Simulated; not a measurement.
# Cs2S2, r2SCAN: a self-consistent calculation at fixed positions

Program: an electronic-structure code (development build), plane waves with its own PAW datasets. The cell matches entry 8103872 of the Crystallography Open Database, at 1.017 times its volume per atom.

## Input

Lengths are in Å, energies in eV and positions fractional. Keys for the starting density, mixing and convergence are left out.

```yaml
crystal:
  lattice:
    - [-2.82141225, 2.82141225, 7.10657982]
    - [2.82141225, -2.82141225, 7.10657982]
    - [2.82141225, 2.82141225, -7.10657982]
  atoms:
    - { symbol: Cs, position: [0.5, 0.5, 0.0] }
    - { symbol: Cs, position: [0.25, 0.75, 0.5] }
    - { symbol: S, position: [0.0, 0.0, 0.0] }
    - { symbol: S, position: [0.75, 0.25, 0.5] }
kpoints:
  mp_grid: { grid: [4, 4, 5], shift: [0.0, 0.0, 0.0] }
magnetization:
  spin_polarized: false
scf:
  occupations: { method: fermi_dirac }
  lower_state_search: "off"
hamiltonian:
  pseudopotentials: { kind: paw }
  xc: r2scan
basis:
  ecutwfc: 500
```

## Result

- Free energy: -13184.4473 eV per cell, -3296.1118 eV per atom (its zero depends on the PAW datasets)
- Energy extrapolated to zero smearing: -13184.2829 eV per cell
- Valence electrons: 30
- k-points at the start of the run: 27
- Spin: not polarised

Electrons near each atom are the smooth valence density's integral over a sphere (radii in Å: Cs 1.40, S 1.32). The spheres may overlap, only waves up to 11 Å⁻¹ are summed, and the values aren't ionic charges.

| Atom | Electrons |
|---|---|
| Cs 1 | 6.66 |
| Cs 2 | 6.66 |
| S 3 | 4.94 |
| S 4 | 4.94 |

Long-wave Fourier components of the smooth valence density, as its integral over the cell times exp(-iG·r), in electrons:

| h k l | d, Å | Re | Im |
|---|---|---|---|
| 0 1 0 | 5.245 | -1.10 | 1.10 |
| 0 1 -1 | 5.245 | -1.10 | -1.10 |
| 1 0 0 | 5.245 | -1.10 | -1.10 |
| 1 0 -1 | 5.245 | -1.10 | 1.10 |
| 1 2 -1 | 3.628 | -0.72 | -0.72 |
| 1 2 -2 | 3.628 | -0.72 | 0.72 |
| 2 1 -1 | 3.628 | -0.72 | 0.72 |
| 2 1 -2 | 3.628 | -0.72 | -0.72 |
| 2 2 -2 | 3.553 | 14.9 | 0.00 |
| 0 2 -1 | 3.479 | 14.2 | 0.00 |
| 1 1 0 | 3.479 | 14.2 | 0.00 |
| 1 1 -2 | 3.479 | 14.2 | 0.00 |
| 2 0 -1 | 3.479 | 14.2 | 0.00 |
| 1 -1 1 | 2.821 | 9.57 | 0.00 |

This state isn't known to be the ground state.
